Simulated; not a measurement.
# Na2Au4, r2SCAN0: a self-consistent calculation at fixed positions

Program: an electronic-structure code (development build), plane waves with its own PAW datasets. The cell is strained, with displaced atoms. It was generated, and needn't be a real material.

## Input

Lengths are in Å, energies in eV and positions fractional. Keys for the starting density, mixing and convergence are left out.

```yaml
crystal:
  lattice:
    - [-0.004278, 3.943365, 3.930094]
    - [3.938704, -0.025608, 3.951424]
    - [3.945162, 3.971153, -0.032066]
  atoms:
    - { symbol: Na, position: [0.008205, 0.998729, 0.979446] }
    - { symbol: Na, position: [0.239168, 0.252638, 0.236426] }
    - { symbol: Au, position: [0.612869, 0.613076, 0.644269] }
    - { symbol: Au, position: [0.146736, 0.616977, 0.651528] }
    - { symbol: Au, position: [0.638048, 0.632339, 0.129652] }
    - { symbol: Au, position: [0.625308, 0.102885, 0.639873] }
kpoints:
  mp_grid: { grid: [2, 2, 2], shift: [0, 0, 0] }
magnetization:
  spin_polarized: false
scf:
  occupations: { method: fermi_dirac }
hamiltonian:
  pseudopotentials: { kind: paw }
  xc: r2scan0
basis:
  ecutwfc: 500
```

## Result

The hybrid ran on the mesh above. Its free energy and density were then corrected to a 4×4×4 mesh, by adding the change that an r2SCAN run showed between the two meshes.

- Free energy: -55620.4869 eV per cell, -9270.0812 eV per atom (its zero depends on the PAW datasets)
- Valence electrons: 94
- k-points at the start of the run: 8
- Spin: not polarised

Electrons near each atom are the smooth valence density's integral over a sphere (radii in Å: Na 1.40, Au 1.40). The spheres may overlap, only waves up to 11 Å⁻¹ are summed, and the values aren't ionic charges.

| Atom | Electrons |
|---|---|
| Na 1 | 8.27 |
| Na 2 | 8.27 |
| Au 3 | 17.94 |
| Au 4 | 17.94 |
| Au 5 | 17.89 |
| Au 6 | 17.90 |

Long-wave Fourier components of the smooth valence density, as its integral over the cell times exp(-iG·r), in electrons:

| h k l | d, Å | Re | Im |
|---|---|---|---|
| 0 0 1 | 4.595 | -9.36 | 18.6 |
| 0 1 0 | 4.584 | -13.6 | 14.8 |
| 1 0 0 | 4.552 | -14.9 | 12.3 |
| 1 1 1 | 4.545 | -18.8 | -8.64 |
| 1 0 1 | 3.970 | 3.96 | -1.16 |
| 1 1 0 | 3.957 | -0.42 | -0.65 |
| 0 1 1 | 3.944 | -1.96 | 0.61 |
| 0 1 -1 | 2.821 | 12.7 | 0.74 |
| 1 1 2 | 2.799 | 11.9 | 0.83 |
| 1 -1 0 | 2.797 | 13.1 | 3.37 |
| 1 0 -1 | 2.797 | 12.6 | 2.11 |
| 1 2 1 | 2.789 | 12.5 | -6.16 |
| 2 1 1 | 2.784 | 13.2 | 2.39 |
| 1 0 2 | 2.401 | 18.3 | 20.3 |

This state isn't known to be the ground state.
